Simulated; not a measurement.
# H3MgK, a composed functional: a self-consistent calculation at fixed positions

Program: an electronic-structure code (development build), plane waves with its own PAW datasets. The cell is strained, with displaced atoms. It was generated, and needn't be a real material.

## Input

Lengths are in Å, energies in eV and positions fractional. Keys for the starting density, mixing and convergence are left out.

```yaml
crystal:
  lattice:
    - [4.024727, -0.042965, 0.058855]
    - [-0.042965, 3.991781, -0.007087]
    - [0.058855, -0.007087, 4.044074]
  atoms:
    - { symbol: H, position: [0.967878, 0.471597, 0.453792] }
    - { symbol: H, position: [0.515905, 0.000695, 0.517729] }
    - { symbol: H, position: [0.476717, 0.465355, 0.99776] }
    - { symbol: Mg, position: [0.507334, 0.505448, 0.528015] }
    - { symbol: K, position: [0.953405, 0.029337, 0.020871] }
kpoints:
  mp_grid: { grid: [5, 5, 5], shift: [0.5, 0.5, 0.5] }
magnetization:
  spin_polarized: false
scf:
  occupations: { method: fermi_dirac, width: 0.0215 }
  lower_state_search: "off"
hamiltonian:
  pseudopotentials: { kind: paw }
  xc: { exchange: r2scan, correlation: pbesol }
basis:
  ecutwfc: 500
```

## Result

- Free energy: -3524.5304 eV per cell, -704.9061 eV per atom (its zero depends on the PAW datasets)
- Energy extrapolated to zero smearing: -3524.5304 eV per cell
- Valence electrons: 22
- k-points at the start of the run: 63
- Spin: not polarised

Electrons near each atom are the smooth valence density's integral over a sphere (radii in Å: H 0.66, Mg 1.40, K 1.40). The spheres may overlap, only waves up to 11 Å⁻¹ are summed, and the values aren't ionic charges.

| Atom | Electrons |
|---|---|
| H 1 | 0.68 |
| H 2 | 0.68 |
| H 3 | 0.68 |
| Mg 4 | 8.97 |
| K 5 | 7.88 |

Long-wave Fourier components of the smooth valence density, as its integral over the cell times exp(-iG·r), in electrons:

| h k l | d, Å | Re | Im |
|---|---|---|---|
| 0 0 1 | 4.043 | -2.47 | 0.42 |
| 1 0 0 | 4.023 | -2.85 | 2.35 |
| 0 1 0 | 3.991 | -2.65 | -1.25 |
| 1 0 1 | 2.894 | 10.9 | -1.47 |
| 1 -1 0 | 2.864 | 10.4 | 2.12 |
| 0 1 -1 | 2.845 | 10.8 | 0.40 |
| 0 1 1 | 2.836 | 10.5 | -2.68 |
| 1 0 -1 | 2.811 | 10.3 | 2.81 |
| 1 1 0 | 2.804 | 10.8 | 0.00 |
| 1 -1 1 | 2.363 | -0.65 | 2.56 |
| 1 1 1 | 2.324 | -0.56 | 2.04 |
| 1 -1 -1 | 2.312 | -1.20 | 0.92 |
| 1 1 -1 | 2.284 | -0.77 | 0.56 |
| 0 0 2 | 2.021 | 9.85 | -2.60 |

This state isn't known to be the ground state.
